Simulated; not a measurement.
# WSn3, LDA: a self-consistent calculation at fixed positions

Program: an electronic-structure code (development build), plane waves with its own PAW datasets. The cell is a known structure type with other elements put in, then strained and with its atoms displaced. It was generated, and needn't be a real material.

## Input

Lengths are in Å, energies in eV and positions fractional. Keys for the starting density, mixing and convergence are left out.

```yaml
crystal:
  lattice:
    - [4.443835, 0.058874, 0.040084]
    - [0.058874, 4.292233, 0.051927]
    - [0.040084, 0.051927, 4.433225]
  atoms:
    - { symbol: W, position: [0.971508, 0.050056, 0.960346] }
    - { symbol: Sn, position: [0.029579, 0.554076, 0.432716] }
    - { symbol: Sn, position: [0.537411, 0.033671, 0.509058] }
    - { symbol: Sn, position: [0.520153, 0.493384, 0.936966] }
kpoints:
  mp_grid: { grid: [4, 4, 4], shift: [0.0, 0.0, 0.5] }
magnetization:
  spin_polarized: false
scf:
  occupations: { method: fermi_dirac }
  lower_state_search: "off"
hamiltonian:
  pseudopotentials: { kind: paw }
  xc: lda
basis:
  ecutwfc: 420
```

## Result

- Free energy: -27764.9353 eV per cell, -6941.2338 eV per atom (its zero depends on the PAW datasets)
- Energy extrapolated to zero smearing: -27764.8630 eV per cell
- Valence electrons: 56
- k-points at the start of the run: 32
- Spin: not polarised

Electrons near each atom are the smooth valence density's integral over a sphere (radii in Å: W 1.40, Sn 1.40). The spheres may overlap, only waves up to 11 Å⁻¹ are summed, and the values aren't ionic charges.

| Atom | Electrons |
|---|---|
| W 1 | 12.29 |
| Sn 2 | 12.36 |
| Sn 3 | 12.43 |
| Sn 4 | 12.44 |

Long-wave Fourier components of the smooth valence density, as its integral over the cell times exp(-iG·r), in electrons:

| h k l | d, Å | Re | Im |
|---|---|---|---|
| 1 0 0 | 4.442 | -0.31 | 3.72 |
| 0 0 1 | 4.432 | -0.52 | 2.87 |
| 0 1 0 | 4.290 | -0.48 | -2.28 |
| 1 0 1 | 3.165 | -1.33 | -3.45 |
| 1 1 0 | 3.128 | 1.10 | 6.18 |
| 0 1 1 | 3.119 | 0.24 | -1.16 |
| 1 0 -1 | 3.110 | 1.68 | 7.05 |
| 0 1 -1 | 3.047 | -3.70 | -5.57 |
| 1 -1 0 | 3.046 | -1.79 | 1.16 |
| 1 1 1 | 2.592 | 26.0 | -1.26 |
| 1 1 -1 | 2.521 | 21.9 | -13.6 |
| 1 -1 -1 | 2.515 | 24.9 | -3.83 |
| 1 -1 1 | 2.505 | 23.4 | 8.64 |
| 2 0 0 | 2.221 | 21.0 | -4.63 |

This state isn't known to be the ground state.
